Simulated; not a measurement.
# ZnAu, PBE: a self-consistent calculation at fixed positions

Program: an electronic-structure code (development build), plane waves with its own PAW datasets. The cell matches entry 1510322 of the Crystallography Open Database, at 1.001 times its volume per atom.

## Input

Lengths are in Å, energies in eV and positions fractional. Keys for the starting density, mixing and convergence are left out.

```yaml
crystal:
  lattice:
    - [3.147713, 0.0, 0.0]
    - [0.0, 3.147713, 0.0]
    - [0.0, 0.0, 3.147713]
  atoms:
    - { symbol: Zn, position: [0.5, 0.5, 0.5] }
    - { symbol: Au, position: [0.0, 0.0, 0.0] }
kpoints:
  mp_grid: { grid: [6, 6, 6], shift: [0.0, 0.0, 0.0] }
magnetization:
  spin_polarized: false
scf:
  occupations: { method: fermi_dirac }
  lower_state_search: "off"
hamiltonian:
  pseudopotentials: { kind: paw }
  xc: pbe
basis:
  ecutwfc: 420
```

## Result

- Free energy: -16468.7392 eV per cell, -8234.3696 eV per atom (its zero depends on the PAW datasets)
- Energy extrapolated to zero smearing: -16468.7257 eV per cell
- Valence electrons: 31
- k-points at the start of the run: 20
- Spin: not polarised

Electrons near each atom are the smooth valence density's integral over a sphere (radii in Å: Zn 1.40, Au 1.40). The spheres may overlap, only waves up to 11 Å⁻¹ are summed, and the values aren't ionic charges.

| Atom | Electrons |
|---|---|
| Zn 1 | 11.43 |
| Au 2 | 17.93 |

Long-wave Fourier components of the smooth valence density, as its integral over the cell times exp(-iG·r), in electrons:

| h k l | d, Å | Re | Im |
|---|---|---|---|
| 0 0 1 | 3.148 | 3.56 | 0.00 |
| 0 1 0 | 3.148 | 3.56 | 0.00 |
| 1 0 0 | 3.148 | 3.56 | 0.00 |
| 0 1 1 | 2.226 | 15.2 | 0.00 |
| 0 1 -1 | 2.226 | 15.2 | 0.00 |
| 1 0 1 | 2.226 | 15.2 | 0.00 |
| 1 0 -1 | 2.226 | 15.2 | 0.00 |
| 1 1 0 | 2.226 | 15.2 | 0.00 |
| 1 -1 0 | 2.226 | 15.2 | 0.00 |
| 1 1 1 | 1.817 | 0.02 | 0.00 |
| 1 1 -1 | 1.817 | 0.02 | 0.00 |
| 1 -1 1 | 1.817 | 0.02 | 0.00 |
| 1 -1 -1 | 1.817 | 0.02 | 0.00 |
| 0 0 2 | 1.574 | 9.41 | 0.00 |

This state isn't known to be the ground state.
